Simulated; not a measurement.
# C2Y, PBE: a self-consistent calculation at fixed positions

Program: an electronic-structure code (development build), plane waves with its own PAW datasets. The cell is a known structure type with other elements put in, at an estimated volume. It was generated, and needn't be a real material.

## Input

Lengths are in Å, energies in eV and positions fractional. Keys for the starting density, mixing and convergence are left out.

```yaml
crystal:
  lattice:
    - [0.0, 3.712005, 0.0]
    - [3.712005, 0.0, 0.0]
    - [1.856003, 1.856003, -3.104675]
  atoms:
    - { symbol: C, position: [0.399, 0.399, 0.202] }
    - { symbol: C, position: [0.601, 0.601, 0.798] }
    - { symbol: "Y", position: [0.0, 0.0, 0.0] }
kpoints:
  mp_grid: { grid: [6, 6, 6], shift: [0.0, 0.0, 0.0] }
magnetization:
  spin_polarized: false
scf:
  occupations: { method: cold, width: 0.1054 }
  lower_state_search: "off"
hamiltonian:
  pseudopotentials: { kind: paw }
  xc: pbe
basis:
  ecutwfc: 420
```

## Result

- Free energy: -4351.0892 eV per cell, -1450.3631 eV per atom (its zero depends on the PAW datasets)
- Energy extrapolated to zero smearing: -4351.0892 eV per cell
- Valence electrons: 19
- k-points at the start of the run: 30
- Spin: not polarised

Electrons near each atom are the smooth valence density's integral over a sphere (radii in Å: C 1.06, Y 1.40). The spheres may overlap, only waves up to 11 Å⁻¹ are summed, and the values aren't ionic charges.

| Atom | Electrons |
|---|---|
| C 1 | 4.32 |
| C 2 | 4.32 |
| Y 3 | 8.89 |

Long-wave Fourier components of the smooth valence density, as its integral over the cell times exp(-iG·r), in electrons:

| h k l | d, Å | Re | Im |
|---|---|---|---|
| 0 1 1 | 3.186 | 1.55 | 0.00 |
| 1 0 0 | 3.186 | 1.55 | 0.00 |
| 1 0 1 | 3.186 | 1.55 | 0.00 |
| 0 1 0 | 3.186 | 1.55 | 0.00 |
| 0 0 1 | 3.105 | 6.64 | 0.00 |
| 1 1 1 | 2.625 | 8.61 | 0.00 |
| 1 -1 0 | 2.625 | 8.61 | 0.00 |
| 1 1 2 | 2.004 | 3.59 | 0.00 |
| 1 -1 -1 | 2.004 | 3.59 | 0.00 |
| 1 1 0 | 2.004 | 3.59 | 0.00 |
| 1 -1 1 | 2.004 | 3.59 | 0.00 |
| 0 2 1 | 1.856 | 4.50 | 0.00 |
| 2 0 1 | 1.856 | 4.50 | 0.00 |
| 0 1 2 | 1.808 | 2.74 | 0.00 |

This state isn't known to be the ground state.
